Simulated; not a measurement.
# Y4Mg2S8, r2SCAN: a self-consistent calculation at fixed positions

Program: an electronic-structure code (development build), plane waves with its own PAW datasets. The cell is a known structure type with other elements put in, then strained and with its atoms displaced. It was generated, and needn't be a real material.

## Input

Lengths are in Å, energies in eV and positions fractional. Keys for the starting density, mixing and convergence are left out.

```yaml
crystal:
  lattice:
    - [-0.172796, 5.425369, 5.474438]
    - [5.373518, -0.131104, 5.432746]
    - [5.481646, 5.491805, -0.239232]
  atoms:
    - { symbol: "Y", position: [0.611498, 0.631802, 0.646506] }
    - { symbol: "Y", position: [0.135547, 0.598031, 0.641946] }
    - { symbol: "Y", position: [0.632737, 0.622018, 0.1249] }
    - { symbol: "Y", position: [0.646389, 0.106779, 0.630213] }
    - { symbol: Mg, position: [0.978217, 0.063388, 0.991684] }
    - { symbol: Mg, position: [0.246824, 0.236223, 0.249547] }
    - { symbol: S, position: [0.397365, 0.399006, 0.373165] }
    - { symbol: S, position: [0.346353, 0.890987, 0.929744] }
    - { symbol: S, position: [0.372816, 0.367224, 0.844813] }
    - { symbol: S, position: [0.877429, 0.403138, 0.85292] }
    - { symbol: S, position: [0.836354, 0.369554, 0.352176] }
    - { symbol: S, position: [0.88378, 0.883669, 0.836913] }
    - { symbol: S, position: [0.405747, 0.857884, 0.349486] }
    - { symbol: S, position: [0.874661, 0.891157, 0.407105] }
kpoints:
  mp_grid: { grid: [3, 3, 3], shift: [0.0, 0.0, 0.0] }
magnetization:
  spin_polarized: false
scf:
  occupations: { method: methfessel_paxton, width: 0.0263 }
  lower_state_search: "off"
hamiltonian:
  pseudopotentials: { kind: paw }
  xc: r2scan
basis:
  ecutwfc: 500
```

## Result

- Free energy: -26565.1634 eV per cell, -1897.5117 eV per atom (its zero depends on the PAW datasets)
- Energy extrapolated to zero smearing: -26565.1634 eV per cell
- Valence electrons: 112
- k-points at the start of the run: 14
- Spin: not polarised

Electrons near each atom are the smooth valence density's integral over a sphere (radii in Å: Y 1.40, Mg 1.40, S 1.32). The spheres may overlap, only waves up to 11 Å⁻¹ are summed, and the values aren't ionic charges.

| Atom | Electrons |
|---|---|
| Y 1 | 8.71 |
| Y 2 | 9.00 |
| Y 3 | 9.05 |
| Y 4 | 9.08 |
| Mg 5 | 9.07 |
| Mg 6 | 8.76 |
| S 7 | 5.48 |
| S 8 | 5.40 |
| S 9 | 5.53 |
| S 10 | 5.64 |
| S 11 | 5.52 |
| S 12 | 5.51 |
| S 13 | 5.47 |
| S 14 | 5.48 |

Long-wave Fourier components of the smooth valence density, as its integral over the cell times exp(-iG·r), in electrons:

| h k l | d, Å | Re | Im |
|---|---|---|---|
| 0 0 1 | 6.550 | -2.63 | 5.92 |
| 1 0 0 | 6.448 | -4.46 | 6.15 |
| 0 1 0 | 6.383 | -3.92 | 0.50 |
| 1 1 1 | 6.184 | -11.0 | -11.9 |
| 1 1 0 | 5.565 | 1.68 | -2.95 |
| 1 0 1 | 5.521 | 0.27 | 1.92 |
| 0 1 1 | 5.508 | -0.40 | -3.46 |
| 1 0 -1 | 4.019 | 15.5 | -4.68 |
| 0 1 -1 | 3.992 | 14.3 | -1.09 |
| 1 -1 0 | 3.925 | 15.0 | 6.05 |
| 1 1 2 | 3.874 | 15.4 | 0.97 |
| 2 1 1 | 3.851 | 16.1 | -2.45 |
| 1 2 1 | 3.819 | 13.2 | 0.06 |
| 1 1 -1 | 3.429 | 17.8 | -19.1 |

This state isn't known to be the ground state.
